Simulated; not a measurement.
# O2Ni2Zr2, a composed functional: a self-consistent calculation at fixed positions

Program: an electronic-structure code (development build), plane waves with its own PAW datasets. The cell is a known structure type with other elements put in, at an estimated volume. It was generated, and needn't be a real material.

## Input

Lengths are in Å, energies in eV and positions fractional. Keys for the starting density, mixing and convergence are left out.

```yaml
crystal:
  lattice:
    - [3.355333, 0.0, 0.0]
    - [1.677667, -5.138632, 0.0]
    - [0.0, 0.0, -4.048921]
  atoms:
    - { symbol: O, position: [0.2152, 0.5696, 0.75] }
    - { symbol: O, position: [0.7848, 0.4304, 0.25] }
    - { symbol: Ni, position: [0.571, 0.858, 0.75] }
    - { symbol: Ni, position: [0.429, 0.142, 0.25] }
    - { symbol: Zr, position: [0.86, 0.28, 0.75] }
    - { symbol: Zr, position: [0.14, 0.72, 0.25] }
kpoints:
  mp_grid: { grid: [4, 2, 3], shift: [0, 0, 0] }
magnetization:
  spin_polarized: false
scf:
  occupations: { method: cold, width: 0.0446 }
hamiltonian:
  pseudopotentials: { kind: paw }
  xc:
    exchange: pbe
    correlation: pbe
    exx: [{ coeff: 0.281, omega: 0.787 }, { coeff: 0.048 }]
basis:
  ecutwfc: 420
```

## Result

The hybrid ran on the mesh above. Its free energy and density were then corrected to a 6×4×5 mesh, by adding the change that a PBE run showed between the two meshes.

- Free energy: -21186.8508 eV per cell, -3531.1418 eV per atom (its zero depends on the PAW datasets)
- Valence electrons: 72
- k-points at the start of the run: 12
- Spin: not polarised

Electrons near each atom are the smooth valence density's integral over a sphere (radii in Å: O 0.95, Ni 1.38, Zr 1.40). The spheres may overlap, only waves up to 11 Å⁻¹ are summed, and the values aren't ionic charges.

| Atom | Electrons |
|---|---|
| O 1 | 5.80 |
| O 2 | 5.80 |
| Ni 3 | 18.01 |
| Ni 4 | 18.01 |
| Zr 5 | 10.22 |
| Zr 6 | 10.22 |

Long-wave Fourier components of the smooth valence density, as its integral over the cell times exp(-iG·r), in electrons:

| h k l | d, Å | Re | Im |
|---|---|---|---|
| 0 1 0 | 5.139 | 7.44 | 0.00 |
| 1 0 0 | 3.190 | -15.5 | 0.00 |
| 1 1 0 | 3.190 | -15.5 | 0.00 |
| 0 1 1 | 3.180 | -13.3 | 0.00 |
| 0 1 -1 | 3.180 | 13.3 | 0.00 |
| 0 2 0 | 2.569 | -8.98 | 0.00 |
| 1 0 1 | 2.506 | -10.2 | 0.00 |
| 1 0 -1 | 2.506 | 10.2 | 0.00 |
| 1 1 1 | 2.506 | 10.2 | 0.00 |
| 1 1 -1 | 2.506 | -10.2 | 0.00 |
| 1 2 0 | 2.397 | -17.9 | 0.00 |
| 1 -1 0 | 2.397 | -17.9 | 0.00 |
| 0 2 1 | 2.169 | -19.6 | 0.00 |
| 0 2 -1 | 2.169 | 19.6 | 0.00 |

This state isn't known to be the ground state.
